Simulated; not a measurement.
# ReCuBr3, LDA with spin-orbit coupling: a self-consistent calculation at fixed positions

Program: an electronic-structure code (development build), plane waves with its own PAW datasets. The cell is a known structure type with other elements put in, then strained and with its atoms displaced. It was generated, and needn't be a real material.

## Input

Lengths are in Å, energies in eV and positions fractional. Keys for the starting density, mixing and convergence are left out.

```yaml
crystal:
  lattice:
    - [5.251556, 0.00012, 0.016396]
    - [0.00012, 5.255416, -0.005371]
    - [0.016396, -0.005371, 5.256435]
  atoms:
    - { symbol: Re, position: [0.871262, 0.951353, 0.014164] }
    - { symbol: Cu, position: [0.504773, 0.538464, 0.513887] }
    - { symbol: Br, position: [0.030584, 0.529338, 0.52242] }
    - { symbol: Br, position: [0.473112, 0.035247, 0.528545] }
    - { symbol: Br, position: [0.471506, 0.473576, 0.014681] }
kpoints:
  mp_grid: { grid: [4, 4, 4], shift: [0.0, 0.5, 0.5] }
magnetization:
  noncollinear: true
  spin_orbit: true
scf:
  occupations: { method: fermi_dirac, width: 0.034 }
hamiltonian:
  pseudopotentials: { kind: paw_fr }
  xc: lda
basis:
  ecutwfc: 420
```

## Result

- Free energy: -25264.0581 eV per cell, -5052.8116 eV per atom (its zero depends on the PAW datasets)
- Energy extrapolated to zero smearing: -25264.0386 eV per cell
- Valence electrons: 55
- k-points at the start of the run: 32
- Spin: spinor wavefunctions, with every site's spin moment under 0.01 μB

Electrons near each atom are the smooth valence density's integral over a sphere (radii in Å: Re 1.40, Cu 1.40, Br 1.40). The spheres may overlap, only waves up to 11 Å⁻¹ are summed, and the values aren't ionic charges.

| Atom | Electrons |
|---|---|
| Re 1 | 12.79 |
| Cu 2 | 18.25 |
| Br 3 | 5.95 |
| Br 4 | 5.96 |
| Br 5 | 5.95 |

Long-wave Fourier components of the smooth valence density, as its integral over the cell times exp(-iG·r), in electrons:

| h k l | d, Å | Re | Im |
|---|---|---|---|
| 0 0 1 | 5.256 | -10.4 | 1.63 |
| 0 1 0 | 5.255 | -10.5 | 6.65 |
| 1 0 0 | 5.252 | -14.1 | 6.33 |
| 1 0 1 | 3.727 | 19.3 | 5.54 |
| 0 1 -1 | 3.720 | 20.8 | 0.34 |
| 1 1 0 | 3.715 | 15.6 | 7.49 |
| 1 -1 0 | 3.715 | 20.3 | 6.64 |
| 0 1 1 | 3.713 | 20.6 | -2.97 |
| 1 0 -1 | 3.704 | 17.7 | 9.00 |
| 1 -1 1 | 3.042 | 1.58 | 1.44 |
| 1 1 1 | 3.038 | -1.37 | 10.8 |
| 1 1 -1 | 3.030 | -3.23 | 11.2 |
| 1 -1 -1 | 3.025 | 0.94 | 2.48 |
| 0 0 2 | 2.628 | 26.4 | -5.32 |

A later search on this cell and these settings reached a lower state, so the state above isn't the ground state.
